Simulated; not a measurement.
# Zn2Te2, a composed functional: a self-consistent calculation at fixed positions

Program: an electronic-structure code (development build), plane waves with its own PAW datasets. The cell is a known structure type with other elements put in, then strained and with its atoms displaced. It was generated, and needn't be a real material.

## Input

Lengths are in Å, energies in eV and positions fractional. Keys for the starting density, mixing and convergence are left out.

```yaml
crystal:
  lattice:
    - [2.318003, 3.98641, 0.067818]
    - [-2.135331, 3.880945, 0.00643]
    - [0.099552, 0.069516, 7.360306]
  atoms:
    - { symbol: Zn, position: [0.27504, 0.377829, 0.983217] }
    - { symbol: Zn, position: [0.731665, 0.630622, 0.509406] }
    - { symbol: Te, position: [0.385649, 0.249645, 0.414293] }
    - { symbol: Te, position: [0.734523, 0.631381, 0.86804] }
kpoints:
  mp_grid: { grid: [3, 3, 2], shift: [0, 0, 0] }
magnetization:
  spin_polarized: false
scf:
  occupations: { method: fermi_dirac }
hamiltonian:
  pseudopotentials: { kind: paw }
  xc: { exchange: pbe, correlation: pbe, exx: { coeff: 0.27 } }
basis:
  ecutwfc: 420
```

## Result

The hybrid ran on the mesh above. Its free energy and density were then corrected to a 5×5×3 mesh, by adding the change that a PBE run showed between the two meshes.

- Free energy: -20606.8980 eV per cell, -5151.7245 eV per atom (its zero depends on the PAW datasets)
- Valence electrons: 56
- k-points at the start of the run: 10
- Spin: not polarised

Electrons near each atom are the smooth valence density's integral over a sphere (radii in Å: Zn 1.40, Te 1.40). The spheres may overlap, only waves up to 11 Å⁻¹ are summed, and the values aren't ionic charges.

| Atom | Electrons |
|---|---|
| Zn 1 | 11.07 |
| Zn 2 | 11.21 |
| Te 3 | 14.18 |
| Te 4 | 14.24 |

Long-wave Fourier components of the smooth valence density, as the integral over the cell of the density times exp(-iG·r), in electrons:

| h k l | d, Å | Re | Im |
|---|---|---|---|
| 0 0 1 | 7.357 | -2.73 | 5.04 |
| 1 0 0 | 3.951 | -12.4 | 4.01 |
| 1 1 0 | 3.930 | -26.8 | 0.58 |
| 0 1 0 | 3.796 | -20.7 | -2.66 |
| 0 0 2 | 3.679 | 22.5 | 21.5 |
| 1 0 1 | 3.529 | -5.21 | -1.45 |
| 1 1 1 | 3.493 | 11.5 | -0.50 |
| 1 1 -1 | 3.441 | -7.50 | 4.57 |
| 1 0 -1 | 3.434 | 16.6 | -7.81 |
| 0 1 -1 | 3.393 | 5.63 | 7.66 |
| 0 1 1 | 3.355 | -15.6 | -4.88 |
| 1 0 2 | 2.737 | -6.04 | -9.94 |
| 1 1 2 | 2.710 | -13.2 | -7.05 |
| 1 1 -2 | 2.662 | -10.3 | 14.6 |

This state isn't known to be the ground state.
